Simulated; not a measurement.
# AgBiSe2, a composed functional: a self-consistent calculation at fixed positions

Program: an electronic-structure code (development build), plane waves with its own PAW datasets. The cell is strained, with displaced atoms. It was generated, and needn't be a real material.

## Input

Lengths are in Å, energies in eV and positions fractional. Keys for the starting density, mixing and convergence are left out.

```yaml
crystal:
  lattice:
    - [1.338337, -3.94257, 0.026775]
    - [-0.025682, 2.177253, -3.552209]
    - [5.750139, 3.78075, -0.075388]
  atoms:
    - { symbol: Ag, position: [0.940027, 0.938025, 0.997054] }
    - { symbol: Bi, position: [0.56394, 0.541045, 0.500416] }
    - { symbol: Se, position: [0.249752, 0.684485, 0.810831] }
    - { symbol: Se, position: [0.762996, 0.284491, 0.227205] }
kpoints:
  mp_grid: { grid: [3, 3, 2], shift: [0, 0, 0] }
magnetization:
  spin_polarized: false
scf:
  occupations: { method: fermi_dirac }
hamiltonian:
  pseudopotentials: { kind: paw }
  xc:
    exchange: pbe
    correlation: pbe
    exx: [{ coeff: 0.197, omega: 0.868 }, { coeff: 0.064 }]
basis:
  ecutwfc: 420
```

## Result

The hybrid ran on the mesh above. Its free energy and density were then corrected to a 5×5×3 mesh, by adding the change that a PBE run showed between the two meshes.

- Free energy: -30932.0922 eV per cell, -7733.0230 eV per atom (its zero depends on the PAW datasets)
- Valence electrons: 66
- k-points at the start of the run: 10
- Spin: not polarised

Electrons near each atom are the smooth valence density's integral over a sphere (radii in Å: Ag 1.40, Bi 1.40, Se 1.40). The spheres may overlap, only waves up to 11 Å⁻¹ are summed, and the values aren't ionic charges.

| Atom | Electrons |
|---|---|
| Ag 1 | 18.09 |
| Bi 2 | 12.59 |
| Se 3 | 14.99 |
| Se 4 | 15.00 |

Long-wave Fourier components of the smooth valence density, as the integral over the cell of the density times exp(-iG·r), in electrons:

| h k l | d, Å | Re | Im |
|---|---|---|---|
| 0 0 1 | 6.530 | 12.1 | -0.52 |
| 1 0 0 | 3.571 | 5.64 | 8.69 |
| 0 1 0 | 3.532 | -3.20 | 6.90 |
| 1 -1 -1 | 3.523 | 5.24 | 0.82 |
| 1 -1 0 | 3.428 | 0.07 | 1.67 |
| 0 1 1 | 3.400 | -2.29 | 3.69 |
| 1 0 -1 | 3.316 | -1.38 | -0.37 |
| 0 0 2 | 3.265 | 2.55 | 5.17 |
| 1 0 1 | 2.977 | 39.6 | -1.55 |
| 0 1 -1 | 2.879 | 36.1 | 6.39 |
| 1 -1 -2 | 2.853 | 39.8 | 0.44 |
| 1 -1 1 | 2.706 | -5.16 | 3.69 |
| 0 1 2 | 2.675 | -0.21 | 7.18 |
| 1 0 -2 | 2.579 | -5.73 | 4.22 |

This state isn't known to be the ground state.
